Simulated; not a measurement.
# Te4ZrC2, revPBE: a self-consistent calculation at fixed positions

Program: an electronic-structure code (development build), plane waves with its own PAW datasets. The cell is a known structure type with other elements put in, at an estimated volume, with no exact symmetry. It was generated, and needn't be a real material.

## Input

Lengths are in Å, energies in eV and positions fractional. Keys for the starting density, mixing and convergence are left out.

```yaml
crystal:
  lattice:
    - [0.09012913, 5.86982131, -0.07483834]
    - [5.85717455, 0.09012913, -0.09097198]
    - [3.06604552, 3.05598358, -6.00260438]
  atoms:
    - { symbol: Te, position: [0.403268, 0.381454, 0.735058] }
    - { symbol: Te, position: [0.605418, 0.113271, 0.25935] }
    - { symbol: Te, position: [0.882702, 0.878004, 0.773387] }
    - { symbol: Te, position: [0.138871, 0.642174, 0.230128] }
    - { symbol: Zr, position: [0.973963, 0.979172, 0.031764] }
    - { symbol: C, position: [0.771, 0.254909, 0.485201] }
    - { symbol: C, position: [0.512881, 0.535241, 0.982849] }
kpoints:
  mp_grid: { grid: [4, 4, 3], shift: [0.5, 0.5, 0.5] }
magnetization:
  spin_polarized: false
scf:
  occupations: { method: gaussian, width: 0.0128 }
  lower_state_search: "off"
hamiltonian:
  pseudopotentials: { kind: paw }
  xc: revpbe
basis:
  ecutwfc: 420
```

## Result

- Free energy: -32628.2303 eV per cell, -4661.1758 eV per atom (its zero depends on the PAW datasets)
- Energy extrapolated to zero smearing: -32628.2303 eV per cell
- Valence electrons: 84
- k-points at the start of the run: 24
- Spin: not polarised

Electrons near each atom are the smooth valence density's integral over a sphere (radii in Å: Te 1.40, Zr 1.40, C 1.06). The spheres may overlap, only waves up to 11 Å⁻¹ are summed, and the values aren't ionic charges.

| Atom | Electrons |
|---|---|
| Te 1 | 14.01 |
| Te 2 | 14.16 |
| Te 3 | 14.17 |
| Te 4 | 14.27 |
| Zr 5 | 10.68 |
| C 6 | 3.14 |
| C 7 | 3.19 |

Long-wave Fourier components of the smooth valence density, as its integral over the cell times exp(-iG·r), in electrons:

| h k l | d, Å | Re | Im |
|---|---|---|---|
| 0 0 1 | 5.916 | 11.1 | -1.96 |
| 0 1 1 | 5.311 | 7.90 | 4.91 |
| 1 0 1 | 5.309 | 6.79 | -2.55 |
| 1 0 0 | 5.205 | 3.29 | 4.33 |
| 0 1 0 | 5.184 | 7.37 | 0.52 |
| 1 1 1 | 4.207 | 8.27 | 5.22 |
| 1 -1 0 | 4.082 | 7.75 | -1.84 |
| 1 1 2 | 3.495 | 9.45 | -42.4 |
| 1 -1 -1 | 3.366 | 10.4 | -39.6 |
| 1 1 0 | 3.366 | 14.3 | 41.4 |
| 1 -1 1 | 3.354 | 12.3 | 40.1 |
| 0 1 2 | 3.318 | 2.70 | 0.86 |
| 1 0 2 | 3.312 | 0.82 | 2.15 |
| 1 0 -1 | 3.236 | 8.74 | 0.12 |

This state isn't known to be the ground state.
